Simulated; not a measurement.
# Cs2Ge2, PBE with spin-orbit coupling: a self-consistent calculation at fixed positions

Program: an electronic-structure code (development build), plane waves with its own PAW datasets. The cell is a known structure type with other elements put in, then strained and with its atoms displaced. It was generated, and needn't be a real material.

## Input

Lengths are in Å, energies in eV and positions fractional. Keys for the starting density, mixing and convergence are left out.

```yaml
crystal:
  lattice:
    - [0.009931, -0.005625, 5.319162]
    - [3.561182, -4.907042, 2.671385]
    - [3.574231, 4.923753, -2.658113]
  atoms:
    - { symbol: Cs, position: [0.7425, 0.782818, 0.220058] }
    - { symbol: Cs, position: [0.32304, 0.219901, 0.783988] }
    - { symbol: Ge, position: [0.018377, 0.138304, 0.140022] }
    - { symbol: Ge, position: [0.004801, 0.821998, 0.845748] }
kpoints:
  mp_grid: { grid: [4, 3, 3], shift: [0.0, 0.0, 0.0] }
magnetization:
  noncollinear: true
  spin_orbit: true
scf:
  occupations: { method: gaussian, width: 0.0278 }
hamiltonian:
  pseudopotentials: { kind: paw_fr }
  xc: pbe
basis:
  ecutwfc: 420
```

## Result

- Free energy: -19939.7678 eV per cell, -4984.9419 eV per atom (its zero depends on the PAW datasets)
- Energy extrapolated to zero smearing: -19939.7678 eV per cell
- Valence electrons: 46
- k-points at the start of the run: 19
- Spin: spinor wavefunctions, with every site's spin moment under 0.01 μB

Electrons near each atom are the smooth valence density's integral over a sphere (radii in Å: Cs 1.40, Ge 1.40). The spheres may overlap, only waves up to 11 Å⁻¹ are summed, and the values aren't ionic charges.

| Atom | Electrons |
|---|---|
| Cs 1 | 6.71 |
| Cs 2 | 6.69 |
| Ge 3 | 12.99 |
| Ge 4 | 12.99 |

Long-wave Fourier components of the smooth valence density, as its integral over the cell times exp(-iG·r), in electrons:

| h k l | d, Å | Re | Im |
|---|---|---|---|
| 0 0 1 | 5.786 | 17.7 | 0.65 |
| 0 1 0 | 5.761 | 16.1 | 1.69 |
| 0 1 -1 | 4.912 | 13.6 | 1.88 |
| 1 1 -1 | 4.682 | 22.1 | 0.50 |
| 1 0 0 | 4.673 | 21.1 | -1.17 |
| 1 1 0 | 4.272 | 1.79 | 2.72 |
| 1 0 -1 | 4.257 | 4.62 | 0.20 |
| 0 1 1 | 3.568 | 1.18 | -1.37 |
| 1 0 1 | 3.225 | 17.4 | -1.67 |
| 1 1 -2 | 3.224 | 20.2 | -1.72 |
| 1 2 -1 | 3.222 | 15.2 | -0.17 |
| 1 -1 0 | 3.210 | 17.4 | -3.48 |
| 0 1 -2 | 2.982 | 9.23 | 0.38 |
| 0 2 -1 | 2.971 | 5.75 | 1.89 |

This state isn't known to be the ground state.
